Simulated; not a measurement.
# B3NaBa4N6Br, PBE: a self-consistent calculation at fixed positions

Program: an electronic-structure code (development build), plane waves with its own PAW datasets. The cell is a crystal's, with a point defect. It was generated, and needn't be a real material.

## Input

Lengths are in Å, energies in eV and positions fractional. Keys for the starting density, mixing and convergence are left out.

```yaml
crystal:
  lattice:
    - [-4.065636, 4.213988, 4.111288]
    - [4.139148, -4.173573, 4.144386]
    - [4.145701, 4.253639, -4.070874]
  atoms:
    - { symbol: B, position: [0.005674, 0.50063, 0.510514] }
    - { symbol: B, position: [0.497747, 0.997115, 0.48552] }
    - { symbol: B, position: [0.508946, 0.509109, 0.012487] }
    - { symbol: Na, position: [0.001076, 0.989575, 0.99075] }
    - { symbol: Ba, position: [0.4934, 0.497222, 0.503475] }
    - { symbol: Ba, position: [0.497577, 0.992164, 0.991475] }
    - { symbol: Ba, position: [0.992305, 0.992344, 0.494064] }
    - { symbol: Ba, position: [0.999368, 0.493297, 0.000812] }
    - { symbol: "N", position: [0.996687, 0.336488, 0.336796] }
    - { symbol: "N", position: [0.345615, 0.015943, 0.337701] }
    - { symbol: "N", position: [0.991795, 0.659091, 0.670163] }
    - { symbol: "N", position: [0.668646, 0.025898, 0.669967] }
    - { symbol: "N", position: [0.317278, 0.322221, 0.001748] }
    - { symbol: "N", position: [0.668174, 0.676813, 0.004793] }
    - { symbol: Br, position: [0.469181, 0.255724, 0.741022] }
kpoints:
  mp_grid: { grid: [3, 3, 3], shift: [0.0, 0.5, 0.5] }
magnetization:
  spin_polarized: true
scf:
  occupations: { method: fermi_dirac }
hamiltonian:
  pseudopotentials: { kind: paw }
  xc: pbe
total_charge: -1
basis:
  ecutwfc: 420
```

## Result

- Free energy: -30840.0239 eV per cell, -2056.0016 eV per atom (its zero depends on the PAW datasets)
- Energy extrapolated to zero smearing: -30840.0176 eV per cell
- Valence electrons: 96
- k-points at the start of the run: 14
- Spin: collinear, with every site's spin moment under 0.01 μB

Electrons near each atom are the smooth valence density's integral over a sphere (radii in Å: B 1.15, Na 1.40, Ba 1.40, N 1.02, Br 1.40). The spheres may overlap, only waves up to 11 Å⁻¹ are summed, and the values aren't ionic charges.

| Atom | Electrons |
|---|---|
| B 1 | 4.20 |
| B 2 | 4.27 |
| B 3 | 3.96 |
| Na 4 | 8.24 |
| Ba 5 | 7.43 |
| Ba 6 | 7.39 |
| Ba 7 | 7.42 |
| Ba 8 | 7.39 |
| N 9 | 4.98 |
| N 10 | 5.03 |
| N 11 | 4.97 |
| N 12 | 4.98 |
| N 13 | 4.85 |
| N 14 | 5.00 |
| Br 15 | 6.64 |

Long-wave Fourier components of the smooth valence density, as its integral over the cell times exp(-iG·r), in electrons:

| h k l | d, Å | Re | Im |
|---|---|---|---|
| 0 0 1 | 5.978 | 5.39 | 6.11 |
| 1 0 0 | 5.938 | 0.39 | -0.80 |
| 0 1 0 | 5.899 | 5.73 | -5.98 |
| 0 1 -1 | 5.883 | 0.36 | 1.46 |
| 1 -1 0 | 5.865 | 6.41 | -5.38 |
| 1 0 -1 | 5.796 | 5.51 | 4.59 |
| 1 -1 1 | 4.233 | 8.93 | 0.85 |
| 1 -1 -1 | 4.141 | -0.33 | 0.22 |
| 1 1 -1 | 4.127 | 7.68 | -1.83 |
| 1 0 1 | 3.473 | -4.95 | -3.14 |
| 0 1 1 | 3.439 | -1.73 | 1.48 |
| 0 1 -2 | 3.429 | -4.97 | 1.71 |
| 1 1 0 | 3.428 | -8.08 | 4.22 |
| 2 -1 0 | 3.408 | -6.84 | 2.17 |

This state isn't known to be the ground state.
